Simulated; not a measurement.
# NaCl6, PBEsol: a self-consistent calculation at fixed positions

Program: an electronic-structure code (development build), plane waves with its own PAW datasets. The system is an isolated atom, molecule or cluster in a periodic box.

## Input

Lengths are in Å, energies in eV and positions fractional. Keys for the starting density, mixing and convergence are left out.

```yaml
crystal:
  lattice:
    - [14.567546, 0.0, 0.0]
    - [0.0, 14.524635, 0.0]
    - [0.0, 0.0, 13.940182]
  atoms:
    - { symbol: Na, position: [0.499178958, 0.499992674, 0.501171066] }
    - { symbol: Cl, position: [0.493612696, 0.335449144, 0.587720929] }
    - { symbol: Cl, position: [0.665538989, 0.532156907, 0.579668388] }
    - { symbol: Cl, position: [0.507919478, 0.664550856, 0.411499388] }
    - { symbol: Cl, position: [0.334461011, 0.470361611, 0.420163604] }
    - { symbol: Cl, position: [0.417925598, 0.581341857, 0.650486913] }
    - { symbol: Cl, position: [0.580893452, 0.422950554, 0.349513087] }
kpoints:
  mp_grid: { grid: [1, 1, 1], shift: [0.0, 0.0, 0.0] }
magnetization:
  spin_polarized: true
scf:
  occupations: { method: gaussian, width: 0.0242 }
hamiltonian:
  pseudopotentials: { kind: paw }
  xc: pbesol
basis:
  ecutwfc: 420
```

## Result

- Free energy: -7836.8721 eV per cell, -1119.5532 eV per atom (its zero depends on the PAW datasets)
- Energy extrapolated to zero smearing: -7836.8632 eV per cell
- Valence electrons: 51
- k-points at the start of the run: 1
- Spin: collinear
- Total spin moment of the cell: about 5.0 μB

Electrons near each atom are the smooth valence density's integral over a sphere (radii in Å: Na 1.40, Cl 1.28). The spheres may overlap, only waves up to 11 Å⁻¹ are summed, and the values aren't ionic charges. The spin moments are the program's own, from other spheres that don't overlap.

| Atom | Electrons | Spin moment, μB |
|---|---|---|
| Na 1 | 8.38 | 0.00 |
| Cl 2 | 5.88 | 0.68 |
| Cl 3 | 5.88 | 0.69 |
| Cl 4 | 5.88 | 0.69 |
| Cl 5 | 5.88 | 0.69 |
| Cl 6 | 5.88 | 0.68 |
| Cl 7 | 5.88 | 0.69 |

Long-wave Fourier components of the smooth valence density, as its integral over the cell times exp(-iG·r), in electrons:

| h k l | d, Å | Re | Im |
|---|---|---|---|
| 1 0 0 | 14.568 | -41.0 | -0.02 |
| 0 1 0 | 14.525 | -41.0 | 0.27 |
| 0 0 1 | 13.940 | -40.1 | 0.03 |
| 1 1 0 | 10.286 | 32.3 | -0.15 |
| 1 -1 0 | 10.286 | 31.5 | 0.20 |
| 1 0 1 | 10.072 | 32.3 | 0.00 |
| 1 0 -1 | 10.072 | 32.2 | 0.03 |
| 0 1 1 | 10.057 | 32.0 | -0.13 |
| 0 1 -1 | 10.057 | 32.7 | -0.20 |
| 1 1 1 | 8.277 | -24.9 | 0.10 |
| 1 1 -1 | 8.277 | -24.4 | 0.04 |
| 1 -1 1 | 8.277 | -24.3 | -0.22 |
| 1 -1 -1 | 8.277 | -27.2 | -0.03 |
| 2 0 0 | 7.284 | 21.0 | 0.02 |

This state isn't known to be the ground state.
